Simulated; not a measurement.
# Cs2Cu4Cl6, a composed functional: a self-consistent calculation at fixed positions

Program: an electronic-structure code (development build), plane waves with its own PAW datasets. The cell is strained, with displaced atoms. It was generated, and needn't be a real material.

## Input

Lengths are in Å, energies in eV and positions fractional. Keys for the starting density, mixing and convergence are left out.

```yaml
crystal:
  lattice:
    - [4.702442, 6.062521, 0.205931]
    - [4.64938, -6.020121, 0.288503]
    - [-0.291223, 0.038862, -5.579752]
  atoms:
    - { symbol: Cs, position: [0.682923, 0.318428, 0.749516] }
    - { symbol: Cs, position: [0.311137, 0.685235, 0.250839] }
    - { symbol: Cu, position: [0.848054, 0.819408, 0.016276] }
    - { symbol: Cu, position: [0.167304, 0.16237, 0.496022] }
    - { symbol: Cu, position: [0.161412, 0.146712, 0.992898] }
    - { symbol: Cu, position: [0.841846, 0.843904, 0.485642] }
    - { symbol: Cl, position: [0.104058, 0.88448, 0.749949] }
    - { symbol: Cl, position: [0.895157, 0.117304, 0.236348] }
    - { symbol: Cl, position: [0.601759, 0.832204, 0.740459] }
    - { symbol: Cl, position: [0.416675, 0.172469, 0.240154] }
    - { symbol: Cl, position: [0.824612, 0.592883, 0.256183] }
    - { symbol: Cl, position: [0.164444, 0.407357, 0.757881] }
kpoints:
  mp_grid: { grid: [3, 3, 3], shift: [0.5, 0.5, 0.5] }
magnetization:
  spin_polarized: false
scf:
  occupations: { method: cold, width: 0.018 }
  lower_state_search: "off"
hamiltonian:
  pseudopotentials: { kind: paw }
  xc: { exchange: pbe, correlation: pbe }
basis:
  ecutwfc: 420
```

## Result

- Free energy: -44330.3233 eV per cell, -3694.1936 eV per atom (its zero depends on the PAW datasets)
- Energy extrapolated to zero smearing: -44330.3233 eV per cell
- Valence electrons: 136
- k-points at the start of the run: 14
- Spin: not polarised

Electrons near each atom are the smooth valence density's integral over a sphere (radii in Å: Cs 1.40, Cu 1.40, Cl 1.28). The spheres may overlap, only waves up to 11 Å⁻¹ are summed, and the values aren't ionic charges.

| Atom | Electrons |
|---|---|
| Cs 1 | 6.69 |
| Cs 2 | 6.70 |
| Cu 3 | 18.53 |
| Cu 4 | 18.42 |
| Cu 5 | 18.55 |
| Cu 6 | 18.60 |
| Cl 7 | 6.29 |
| Cl 8 | 6.26 |
| Cl 9 | 6.24 |
| Cl 10 | 6.25 |
| Cl 11 | 6.32 |
| Cl 12 | 6.25 |

Long-wave Fourier components of the smooth valence density, as its integral over the cell times exp(-iG·r), in electrons:

| h k l | d, Å | Re | Im |
|---|---|---|---|
| 1 0 0 | 7.412 | 38.5 | -0.39 |
| 0 1 0 | 7.340 | 36.9 | 1.52 |
| 1 -1 0 | 6.041 | 65.1 | -5.31 |
| 0 0 1 | 5.556 | 0.49 | -2.97 |
| 1 1 0 | 4.657 | -26.4 | 0.02 |
| 0 1 -1 | 4.639 | -3.05 | 2.33 |
| 1 0 -1 | 4.614 | -1.44 | 0.62 |
| 1 0 1 | 4.295 | 4.46 | -1.65 |
| 0 1 1 | 4.247 | 1.60 | -0.21 |
| 1 -1 1 | 4.119 | -3.49 | -6.32 |
| 1 -1 -1 | 4.060 | 2.91 | -1.44 |
| 1 1 -1 | 3.769 | -1.89 | -2.16 |
| 2 -1 0 | 3.710 | 40.8 | -2.19 |
| 2 0 0 | 3.706 | -31.4 | 0.59 |

This state isn't known to be the ground state.
